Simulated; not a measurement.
# Br4Be2, r2SCAN: a self-consistent calculation at fixed positions

Program: an electronic-structure code (development build), plane waves with its own PAW datasets. The cell is strained, with displaced atoms. It was generated, and needn't be a real material.

## Input

Lengths are in Å, energies in eV and positions fractional. Keys for the starting density, mixing and convergence are left out.

```yaml
crystal:
  lattice:
    - [0.022067, 0.16478, 5.220732]
    - [5.590646, 0.036697, 0.02217]
    - [2.818571, 5.166681, -2.444623]
  atoms:
    - { symbol: Br, position: [0.107492, 0.083525, 0.246742] }
    - { symbol: Br, position: [0.896868, 0.883061, 0.789713] }
    - { symbol: Br, position: [0.394221, 0.310024, 0.784463] }
    - { symbol: Br, position: [0.61929, 0.680574, 0.228154] }
    - { symbol: Be, position: [0.27607, 0.991308, 0.008604] }
    - { symbol: Be, position: [0.772772, 0.025407, 0.998338] }
kpoints:
  mp_grid: { grid: [4, 4, 4], shift: [0.0, 0.0, 0.5] }
magnetization:
  spin_polarized: false
scf:
  occupations: { method: fermi_dirac }
  lower_state_search: "off"
hamiltonian:
  pseudopotentials: { kind: paw }
  xc: r2scan
basis:
  ecutwfc: 500
```

## Result

- Free energy: -11364.4984 eV per cell, -1894.0831 eV per atom (its zero depends on the PAW datasets)
- Energy extrapolated to zero smearing: -11364.4984 eV per cell
- Valence electrons: 32
- k-points at the start of the run: 32
- Spin: not polarised

Electrons near each atom are the smooth valence density's integral over a sphere (radii in Å: Br 1.40, Be 1.31). The spheres may overlap, only waves up to 11 Å⁻¹ are summed, and the values aren't ionic charges.

| Atom | Electrons |
|---|---|
| Br 1 | 6.25 |
| Br 2 | 6.23 |
| Br 3 | 6.31 |
| Br 4 | 6.27 |
| Be 5 | 2.56 |
| Be 6 | 2.62 |

Long-wave Fourier components of the smooth valence density, as its integral over the cell times exp(-iG·r), in electrons:

| h k l | d, Å | Re | Im |
|---|---|---|---|
| 0 0 1 | 5.223 | 5.74 | -0.33 |
| 0 1 1 | 4.955 | 5.93 | -0.17 |
| 0 1 0 | 4.903 | 6.40 | 0.65 |
| 1 0 0 | 4.783 | 0.26 | 0.24 |
| 1 0 -1 | 4.555 | -0.55 | 0.69 |
| 1 1 0 | 3.827 | -0.02 | 0.23 |
| 1 -1 -1 | 3.798 | -1.03 | 0.09 |
| 1 1 1 | 3.169 | -12.0 | 0.45 |
| 1 -1 0 | 3.126 | 11.5 | -1.07 |
| 1 -1 -2 | 3.021 | -11.4 | -0.66 |
| 1 1 -1 | 3.011 | 10.8 | 1.29 |
| 1 0 1 | 2.981 | -0.01 | 0.11 |
| 0 1 2 | 2.973 | -0.53 | 0.37 |
| 0 1 -1 | 2.939 | -0.80 | 0.39 |

This state isn't known to be the ground state.
